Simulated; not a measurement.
# NaNO2, a composed functional: a self-consistent calculation at fixed positions

Program: an electronic-structure code (development build), plane waves with its own PAW datasets. The cell matches entry 2101996 of the Crystallography Open Database, at 1.026 times its volume per atom.

## Input

Lengths are in Å, energies in eV and positions fractional. Keys for the starting density, mixing and convergence are left out.

```yaml
crystal:
  lattice:
    - [-1.76652918, 2.78461367, 2.71299217]
    - [1.76652918, -2.78461367, 2.71299217]
    - [1.76652918, 2.78461367, -2.71299217]
  atoms:
    - { symbol: Na, position: [0.58833, 0.0, 0.58833] }
    - { symbol: "N", position: [0.12277, 0.0, 0.12277] }
    - { symbol: O, position: [0.19646, 0.19646, 0.0] }
    - { symbol: O, position: [0.80354, 0.80354, 0.0] }
kpoints:
  mp_grid: { grid: [5, 6, 6], shift: [0.0, 0.0, 0.5] }
magnetization:
  spin_polarized: false
scf:
  occupations: { method: fermi_dirac }
  lower_state_search: "off"
hamiltonian:
  pseudopotentials: { kind: paw }
  xc: { exchange: r2scan, correlation: pbe }
basis:
  ecutwfc: 500
```

## Result

- Free energy: -3009.0953 eV per cell, -752.2738 eV per atom (its zero depends on the PAW datasets)
- Energy extrapolated to zero smearing: -3009.0953 eV per cell
- Valence electrons: 26
- k-points at the start of the run: 90
- Spin: not polarised

Electrons near each atom are the smooth valence density's integral over a sphere (radii in Å: Na 1.40, N 1.02, O 0.95). The spheres may overlap, only waves up to 11 Å⁻¹ are summed, and the values aren't ionic charges.

| Atom | Electrons |
|---|---|
| Na 1 | 8.27 |
| N 2 | 5.91 |
| O 3 | 5.98 |
| O 4 | 5.98 |

Long-wave Fourier components of the smooth valence density, as its integral over the cell times exp(-iG·r), in electrons:

| h k l | d, Å | Re | Im |
|---|---|---|---|
| 0 1 -1 | 3.886 | -0.37 | -1.23 |
| 1 0 0 | 3.886 | -0.37 | 1.23 |
| 0 0 1 | 2.983 | 5.34 | 1.28 |
| 1 -1 0 | 2.983 | 5.34 | 1.28 |
| 0 1 0 | 2.961 | 12.7 | 0.00 |
| 1 0 -1 | 2.961 | 12.7 | 0.00 |
| 1 -1 1 | 2.785 | 11.0 | -8.57 |
| 1 1 -1 | 2.713 | 2.69 | 0.00 |
| 0 1 -2 | 2.028 | 4.22 | 6.65 |
| 1 0 1 | 2.028 | 4.22 | -6.64 |
| 1 -2 1 | 2.028 | 4.22 | -6.65 |
| 2 -1 0 | 2.028 | 4.22 | -6.64 |
| 0 2 -1 | 2.007 | -8.02 | -1.39 |
| 1 1 0 | 2.007 | -8.02 | 1.39 |

This state isn't known to be the ground state.
